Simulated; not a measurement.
# B2Os3Lu, r2SCAN with spin-orbit coupling: a self-consistent calculation at fixed positions

Program: an electronic-structure code (development build), plane waves with its own PAW datasets. The cell is strained, with displaced atoms. It was generated, and needn't be a real material.

## Input

Lengths are in Å, energies in eV and positions fractional. Keys for the starting density, mixing and convergence are left out.

```yaml
crystal:
  lattice:
    - [5.528363, -0.054708, -0.00221]
    - [-2.81156, 4.833601, 0.047267]
    - [-0.001241, 0.02994, 3.123614]
  atoms:
    - { symbol: B, position: [0.318323, 0.663177, 0.982421] }
    - { symbol: B, position: [0.695439, 0.332115, 0.038675] }
    - { symbol: Os, position: [0.49753, 0.989544, 0.492378] }
    - { symbol: Os, position: [0.529392, 0.508958, 0.53032] }
    - { symbol: Os, position: [0.991288, 0.493446, 0.523774] }
    - { symbol: Lu, position: [0.025377, 0.006214, 0.008356] }
kpoints:
  mp_grid: { grid: [4, 4, 6], shift: [0.5, 0.0, 0.0] }
magnetization:
  noncollinear: true
  spin_orbit: true
scf:
  occupations: { method: fermi_dirac, width: 0.014 }
hamiltonian:
  pseudopotentials: { kind: paw_fr }
  xc: r2scan
basis:
  ecutwfc: 500
```

## Result

- Free energy: -49152.4398 eV per cell, -8192.0733 eV per atom (its zero depends on the PAW datasets)
- Energy extrapolated to zero smearing: -49152.4390 eV per cell
- Valence electrons: 79
- k-points at the start of the run: 48
- Spin: spinor wavefunctions, with every site's spin moment under 0.01 μB

Electrons near each atom are the smooth valence density's integral over a sphere (radii in Å: B 1.15, Os 1.40, Lu 1.40). The spheres may overlap, only waves up to 11 Å⁻¹ are summed, and the values aren't ionic charges.

| Atom | Electrons |
|---|---|
| B 1 | 3.13 |
| B 2 | 3.30 |
| Os 3 | 15.12 |
| Os 4 | 15.01 |
| Os 5 | 15.31 |
| Lu 6 | 22.86 |

Long-wave Fourier components of the smooth valence density, as its integral over the cell times exp(-iG·r), in electrons:

| h k l | d, Å | Re | Im |
|---|---|---|---|
| 1 -1 0 | 4.833 | 5.52 | -3.57 |
| 0 1 0 | 4.805 | 6.20 | 0.16 |
| 1 0 0 | 4.751 | 6.69 | -0.46 |
| 0 0 1 | 3.123 | -7.70 | 1.65 |
| 1 -2 0 | 2.796 | 10.3 | -0.13 |
| 2 -1 0 | 2.764 | 9.87 | -3.04 |
| 1 1 0 | 2.748 | 9.64 | -6.76 |
| 0 1 1 | 2.642 | 21.9 | -5.08 |
| 1 -1 -1 | 2.635 | 22.5 | -1.07 |
| 1 0 1 | 2.621 | 22.2 | -4.87 |
| 1 -1 1 | 2.611 | 21.9 | -1.11 |
| 1 0 -1 | 2.599 | 22.2 | -3.48 |
| 0 1 -1 | 2.596 | 22.4 | 2.52 |
| 2 -2 0 | 2.416 | 34.4 | -5.76 |

This state isn't known to be the ground state.
